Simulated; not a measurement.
# SeSbNi, r2SCAN: a self-consistent calculation at fixed positions

Program: an electronic-structure code (development build), plane waves with its own PAW datasets. The cell is a known structure type with other elements put in, at an estimated volume. It was generated, and needn't be a real material.

## Input

Lengths are in Å, energies in eV and positions fractional. Keys for the starting density, mixing and convergence are left out.

```yaml
crystal:
  lattice:
    - [0.0, 3.122371, 3.122371]
    - [3.122371, 0.0, 3.122371]
    - [3.122371, 3.122371, 0.0]
  atoms:
    - { symbol: Se, position: [0.25, 0.25, 0.25] }
    - { symbol: Sb, position: [0.5, 0.5, 0.5] }
    - { symbol: Ni, position: [0.0, 0.0, 0.0] }
kpoints:
  mp_grid: { grid: [5, 5, 5], shift: [0.0, 0.0, 0.0] }
magnetization:
  spin_polarized: false
scf:
  occupations: { method: gaussian, width: 0.1309 }
  lower_state_search: "off"
hamiltonian:
  pseudopotentials: { kind: paw }
  xc: r2scan
basis:
  ecutwfc: 500
```

## Result

- Free energy: -17820.3203 eV per cell, -5940.1068 eV per atom (its zero depends on the PAW datasets)
- Energy extrapolated to zero smearing: -17820.2994 eV per cell
- Valence electrons: 49
- k-points at the start of the run: 10
- Spin: not polarised

Electrons near each atom are the smooth valence density's integral over a sphere (radii in Å: Se 1.40, Sb 1.40, Ni 1.38). The spheres may overlap, only waves up to 11 Å⁻¹ are summed, and the values aren't ionic charges.

| Atom | Electrons |
|---|---|
| Se 1 | 15.13 |
| Sb 2 | 13.08 |
| Ni 3 | 17.29 |

Long-wave Fourier components of the smooth valence density, as the integral over the cell of the density times exp(-iG·r), in electrons:

| h k l | d, Å | Re | Im |
|---|---|---|---|
| 0 1 0 | 3.605 | 4.63 | -12.0 |
| 1 0 0 | 3.605 | 4.63 | -12.0 |
| 0 0 1 | 3.605 | 4.63 | -12.0 |
| 1 1 1 | 3.605 | 4.63 | 12.0 |
| 0 1 1 | 3.122 | 11.9 | 0.00 |
| 1 0 1 | 3.122 | 11.9 | 0.00 |
| 1 1 0 | 3.122 | 11.9 | 0.00 |
| 0 1 -1 | 2.208 | 26.5 | 0.00 |
| 1 0 -1 | 2.208 | 26.5 | 0.00 |
| 1 1 2 | 2.208 | 26.5 | 0.00 |
| 1 2 1 | 2.208 | 26.5 | 0.00 |
| 1 -1 0 | 2.208 | 26.5 | 0.00 |
| 2 1 1 | 2.208 | 26.5 | 0.00 |
| 0 2 1 | 1.883 | 4.59 | 7.27 |

This state isn't known to be the ground state. Spin polarisation was switched off, and a magnetic state may lie much lower.
